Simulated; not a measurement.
# CH2Cl2, r2SCAN0: a self-consistent calculation at fixed positions

Program: an electronic-structure code (development build), plane waves with its own PAW datasets. The system is an isolated atom, molecule or cluster in a periodic box.

## Input

Lengths are in Å, energies in eV and positions fractional. Keys for the starting density, mixing and convergence are left out.

```yaml
crystal:
  lattice:
    - [13.022052, 0.0, 0.0]
    - [0.0, 12.817749, 0.0]
    - [0.0, 0.0, 13.153348]
  atoms:
    - { symbol: C, position: [0.484451265, 0.508294679, 0.497572159] }
    - { symbol: H, position: [0.462102031, 0.577234288, 0.538780565] }
    - { symbol: Cl, position: [0.583867062, 0.535662454, 0.411979112] }
    - { symbol: Cl, position: [0.534357602, 0.422765712, 0.588020888] }
    - { symbol: H, position: [0.416132938, 0.477364624, 0.458569199] }
kpoints:
  mp_grid: { grid: [1, 1, 1], shift: [0, 0, 0] }
magnetization:
  spin_polarized: false
scf:
  occupations: { method: fermi_dirac }
hamiltonian:
  pseudopotentials: { kind: paw }
  xc: r2scan0
basis:
  ecutwfc: 500
```

## Result

- Free energy: -2451.3480 eV per cell, -490.2696 eV per atom (its zero depends on the PAW datasets)
- Valence electrons: 20
- k-points at the start of the run: 1
- Spin: not polarised

Electrons near each atom are the smooth valence density's integral over a sphere (radii in Å: C 1.06, H 0.66, Cl 1.28). The spheres may overlap, only waves up to 11 Å⁻¹ are summed, and the values aren't ionic charges.

| Atom | Electrons |
|---|---|
| C 1 | 4.45 |
| H 2 | 0.90 |
| Cl 3 | 6.39 |
| Cl 4 | 6.40 |
| H 5 | 0.87 |

Long-wave Fourier components of the smooth valence density, as its integral over the cell times exp(-iG·r), in electrons:

| h k l | d, Å | Re | Im |
|---|---|---|---|
| 0 0 1 | 13.153 | -17.2 | -0.07 |
| 1 0 0 | 13.022 | -18.1 | 3.88 |
| 0 1 0 | 12.818 | -18.2 | -1.18 |
| 1 0 1 | 9.254 | 16.5 | -3.37 |
| 1 0 -1 | 9.254 | 14.6 | -2.72 |
| 0 1 1 | 9.180 | 17.9 | 1.29 |
| 0 1 -1 | 9.180 | 13.4 | 0.52 |
| 1 1 0 | 9.135 | 16.4 | -2.24 |
| 1 -1 0 | 9.135 | 16.4 | -4.74 |
| 1 1 1 | 7.503 | -17.1 | 2.48 |
| 1 1 -1 | 7.503 | -11.2 | 1.06 |
| 1 -1 1 | 7.503 | -13.1 | 3.00 |
| 1 -1 -1 | 7.503 | -15.3 | 4.40 |
| 0 0 2 | 6.577 | 10.4 | 0.12 |

This state isn't known to be the ground state.
